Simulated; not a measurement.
# Cr3Se3, PBE: a self-consistent calculation at fixed positions

Program: an electronic-structure code (development build), plane waves with its own PAW datasets. The cell is a crystal's, with a point defect. It was generated, and needn't be a real material.

## Input

Lengths are in Å, energies in eV and positions fractional. Keys for the starting density, mixing and convergence are left out.

```yaml
crystal:
  lattice:
    - [-0.045205, 3.515715, 0.036483]
    - [6.162069, -0.078942, 0.031495]
    - [-2.94571, 1.735635, -5.821744]
  atoms:
    - { symbol: Cr, position: [0.488198, 0.470268, 0.979333] }
    - { symbol: Cr, position: [0.246591, 0.79762, 0.513453] }
    - { symbol: Cr, position: [0.812795, 0.165449, 0.457652] }
    - { symbol: Se, position: [0.892542, 0.458797, 0.265012] }
    - { symbol: Se, position: [0.393799, 0.949564, 0.247811] }
    - { symbol: Se, position: [0.63224, 0.024808, 0.726365] }
kpoints:
  mp_grid: { grid: [5, 4, 3], shift: [0.0, 0.0, 0.0] }
magnetization:
  spin_polarized: false
scf:
  occupations: { method: fermi_dirac }
  lower_state_search: "off"
hamiltonian:
  pseudopotentials: { kind: paw }
  xc: pbe
basis:
  ecutwfc: 420
```

## Result

- Free energy: -26538.0237 eV per cell, -4423.0039 eV per atom (its zero depends on the PAW datasets)
- Energy extrapolated to zero smearing: -26537.8291 eV per cell
- Valence electrons: 90
- k-points at the start of the run: 31
- Spin: not polarised

Electrons near each atom are the smooth valence density's integral over a sphere (radii in Å: Cr 1.40, Se 1.40). The spheres may overlap, only waves up to 11 Å⁻¹ are summed, and the values aren't ionic charges.

| Atom | Electrons |
|---|---|
| Cr 1 | 13.04 |
| Cr 2 | 13.67 |
| Cr 3 | 13.69 |
| Se 4 | 15.07 |
| Se 5 | 15.40 |
| Se 6 | 15.44 |

Long-wave Fourier components of the smooth valence density, as the integral over the cell of the density times exp(-iG·r), in electrons:

| h k l | d, Å | Re | Im |
|---|---|---|---|
| 0 0 1 | 5.824 | -15.2 | -14.9 |
| 0 1 0 | 5.494 | 11.5 | -2.56 |
| 0 1 -1 | 5.397 | -21.4 | -13.9 |
| 1 0 0 | 3.384 | -13.8 | 7.16 |
| 1 0 1 | 3.345 | -18.7 | -11.7 |
| 0 1 1 | 3.317 | -18.4 | 6.59 |
| 0 1 -2 | 3.253 | -19.3 | 7.22 |
| 1 -1 1 | 3.086 | 13.4 | 7.77 |
| 0 2 -1 | 3.080 | 6.41 | 12.6 |
| 1 1 0 | 3.020 | 8.92 | -7.58 |
| 0 0 2 | 2.912 | -5.58 | 4.04 |
| 1 -1 0 | 2.760 | -31.9 | 2.00 |
| 0 2 0 | 2.747 | 23.6 | 8.54 |
| 0 2 -2 | 2.699 | -31.0 | -6.13 |

This state isn't known to be the ground state. Spin polarisation was switched off, and a magnetic state may lie much lower.
